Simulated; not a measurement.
# B6Os8Zn2, a composed functional: a self-consistent calculation at fixed positions

Program: an electronic-structure code (development build), plane waves with its own PAW datasets. The cell is a known structure type with other elements put in, then strained and with its atoms displaced. It was generated, and needn't be a real material.

## Input

Lengths are in Å, energies in eV and positions fractional. Keys for the starting density, mixing and convergence are left out.

```yaml
crystal:
  lattice:
    - [2.787142, 0.012576, -0.001399]
    - [0.104104, 23.074753, -0.214199]
    - [-0.001409, -0.026058, 2.834376]
  atoms:
    - { symbol: B, position: [0.999289, 0.124782, 0.005479] }
    - { symbol: B, position: [0.01617, 0.877469, 0.014444] }
    - { symbol: Os, position: [0.003754, 0.306147, 0.010091] }
    - { symbol: Os, position: [0.012916, 0.696245, 0.003947] }
    - { symbol: B, position: [0.989012, 0.2377, 0.498681] }
    - { symbol: B, position: [0.978623, 0.76705, 0.494386] }
    - { symbol: Os, position: [0.512009, 0.805967, 0.023169] }
    - { symbol: Os, position: [0.51655, 0.1958, 0.99911] }
    - { symbol: Os, position: [0.502361, 0.916672, 0.475261] }
    - { symbol: Os, position: [0.497017, 0.082099, 0.512295] }
    - { symbol: Zn, position: [0.50017, 0.501324, 0.984865] }
    - { symbol: Os, position: [0.986863, 0.415906, 0.513975] }
    - { symbol: Os, position: [0.013312, 0.585527, 0.50364] }
    - { symbol: B, position: [0.479662, 0.620397, 0.999761] }
    - { symbol: B, position: [0.484167, 0.378641, 0.01299] }
    - { symbol: Zn, position: [0.001727, 0.000336, 0.982819] }
kpoints:
  mp_grid: { grid: [6, 1, 6], shift: [0.5, 0.5, 0.0] }
magnetization:
  spin_polarized: false
scf:
  occupations: { method: fermi_dirac }
  lower_state_search: "off"
hamiltonian:
  pseudopotentials: { kind: paw }
  xc: { exchange: r2scan, correlation: pbe }
basis:
  ecutwfc: 500
```

## Result

- Free energy: -98753.7997 eV per cell, -6172.1125 eV per atom (its zero depends on the PAW datasets)
- Energy extrapolated to zero smearing: -98753.6547 eV per cell
- Valence electrons: 170
- k-points at the start of the run: 18
- Spin: not polarised

Electrons near each atom are the smooth valence density's integral over a sphere (radii in Å: B 1.15, Os 1.40, Zn 1.40). The spheres may overlap, only waves up to 11 Å⁻¹ are summed, and the values aren't ionic charges.

| Atom | Electrons |
|---|---|
| B 1 | 3.38 |
| B 2 | 3.48 |
| Os 3 | 15.22 |
| Os 4 | 15.11 |
| B 5 | 3.44 |
| B 6 | 3.47 |
| Os 7 | 15.48 |
| Os 8 | 15.41 |
| Os 9 | 15.26 |
| Os 10 | 15.18 |
| Zn 11 | 11.44 |
| Os 12 | 15.26 |
| Os 13 | 15.32 |
| B 14 | 3.49 |
| B 15 | 3.48 |
| Zn 16 | 11.50 |

Long-wave Fourier components of the smooth valence density, as its integral over the cell times exp(-iG·r), in electrons:

| h k l | d, Å | Re | Im |
|---|---|---|---|
| 0 1 0 | 23.071 | 0.71 | 0.27 |
| 0 2 0 | 11.536 | 1.22 | 0.53 |
| 0 3 0 | 7.690 | -0.49 | 0.23 |
| 0 4 0 | 5.768 | -1.25 | -0.85 |
| 0 5 0 | 4.614 | 2.87 | -0.33 |
| 0 6 0 | 3.845 | -8.15 | -1.08 |
| 0 7 0 | 3.296 | -2.37 | -0.77 |
| 0 8 0 | 2.884 | -25.4 | 0.66 |
| 0 0 1 | 2.834 | 18.6 | -0.35 |
| 0 1 -1 | 2.819 | -2.48 | 1.37 |
| 0 1 1 | 2.807 | 1.92 | -1.65 |
| 1 0 0 | 2.787 | 2.27 | 0.34 |
| 1 1 0 | 2.770 | -18.7 | 0.78 |
| 0 2 -1 | 2.764 | -25.7 | -3.15 |

This state isn't known to be the ground state.
